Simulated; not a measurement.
# Se8Cr4, r2SCAN +U: a self-consistent calculation at fixed positions

Program: an electronic-structure code (development build), plane waves with its own PAW datasets. The cell is a known structure type with other elements put in, then strained and with its atoms displaced. It was generated, and needn't be a real material.

## Input

Lengths are in Å, energies in eV and positions fractional. Keys for the starting density, mixing and convergence are left out.

```yaml
crystal:
  lattice:
    - [6.725175, 0.012807, -0.16008]
    - [-1.689425, 6.15959, -0.033535]
    - [-0.35739, -3.370216, 5.723566]
  atoms:
    - { symbol: Se, position: [0.706343, 0.48746, 0.114838] }
    - { symbol: Se, position: [0.30897, 0.514022, 0.890658] }
    - { symbol: Se, position: [0.235955, 0.489563, 0.354747] }
    - { symbol: Se, position: [0.749117, 0.474287, 0.631105] }
    - { symbol: Cr, position: [0.517315, 0.289969, 0.2782] }
    - { symbol: Cr, position: [0.503633, 0.692236, 0.684059] }
    - { symbol: Se, position: [0.214638, 0.003137, 0.352896] }
    - { symbol: Se, position: [0.787378, 0.053792, 0.638289] }
    - { symbol: Cr, position: [0.482939, 0.759153, 0.30196] }
    - { symbol: Cr, position: [0.496845, 0.262705, 0.695137] }
    - { symbol: Se, position: [0.716562, 0.989608, 0.130353] }
    - { symbol: Se, position: [0.295776, 0.010346, 0.878965] }
kpoints:
  mp_grid: { grid: [3, 4, 3], shift: [0.5, 0.5, 0.5] }
magnetization:
  spin_polarized: false
scf:
  occupations: { method: fermi_dirac }
  lower_state_search: "off"
hamiltonian:
  pseudopotentials: { kind: paw }
  xc: r2scan
  hubbard:
    projectors: all-electron-ortho-atomic
    sites: [{ species: Cr, l: d, u: 4.17, j: 0.58 }]
basis:
  ecutwfc: 500
```

## Result

- Free energy: -57341.0090 eV per cell, -4778.4174 eV per atom (its zero depends on the PAW datasets)
- Energy extrapolated to zero smearing: -57340.9041 eV per cell
- Valence electrons: 184
- k-points at the start of the run: 18
- Spin: not polarised

Electrons near each atom are the smooth valence density's integral over a sphere (radii in Å: Se 1.40, Cr 1.40). The spheres may overlap, only waves up to 11 Å⁻¹ are summed, and the values aren't ionic charges.

| Atom | Electrons |
|---|---|
| Se 1 | 15.19 |
| Se 2 | 15.24 |
| Se 3 | 15.28 |
| Se 4 | 15.51 |
| Cr 5 | 13.90 |
| Cr 6 | 13.68 |
| Se 7 | 15.02 |
| Se 8 | 14.99 |
| Cr 9 | 13.73 |
| Cr 10 | 14.11 |
| Se 11 | 15.04 |
| Se 12 | 15.04 |

Eigenvalues of the Hubbard occupation matrices (for one spin):

- Cr 5 3d: 0.18 0.36 0.49 0.74 0.80
- Cr 6 3d: 0.26 0.38 0.44 0.69 0.79
- Cr 9 3d: 0.21 0.33 0.53 0.65 0.84
- Cr 10 3d: 0.35 0.39 0.49 0.60 0.77

Long-wave Fourier components of the smooth valence density, as the integral over the cell of the density times exp(-iG·r), in electrons:

| h k l | d, Å | Re | Im |
|---|---|---|---|
| 1 0 0 | 6.306 | -58.6 | 0.78 |
| 0 0 1 | 5.673 | -9.62 | -3.13 |
| 0 1 -1 | 5.555 | -3.15 | 5.96 |
| 0 1 0 | 5.271 | -8.00 | -8.29 |
| 1 -1 0 | 4.962 | 6.33 | -0.46 |
| 1 0 -1 | 4.824 | 4.61 | -0.20 |
| 1 -1 1 | 4.459 | 2.21 | -1.95 |
| 1 1 -1 | 3.928 | -8.54 | -2.91 |
| 1 0 1 | 3.794 | -6.43 | -2.94 |
| 1 1 0 | 3.500 | 19.3 | -1.80 |
| 0 1 -2 | 3.316 | 7.03 | 0.16 |
| 1 -1 -1 | 3.277 | -1.82 | -2.39 |
| 2 -1 0 | 3.235 | -3.12 | -3.09 |
| 2 0 0 | 3.153 | -41.5 | 1.31 |

This state isn't known to be the ground state. Spin polarisation was switched off, and a magnetic state may lie much lower.
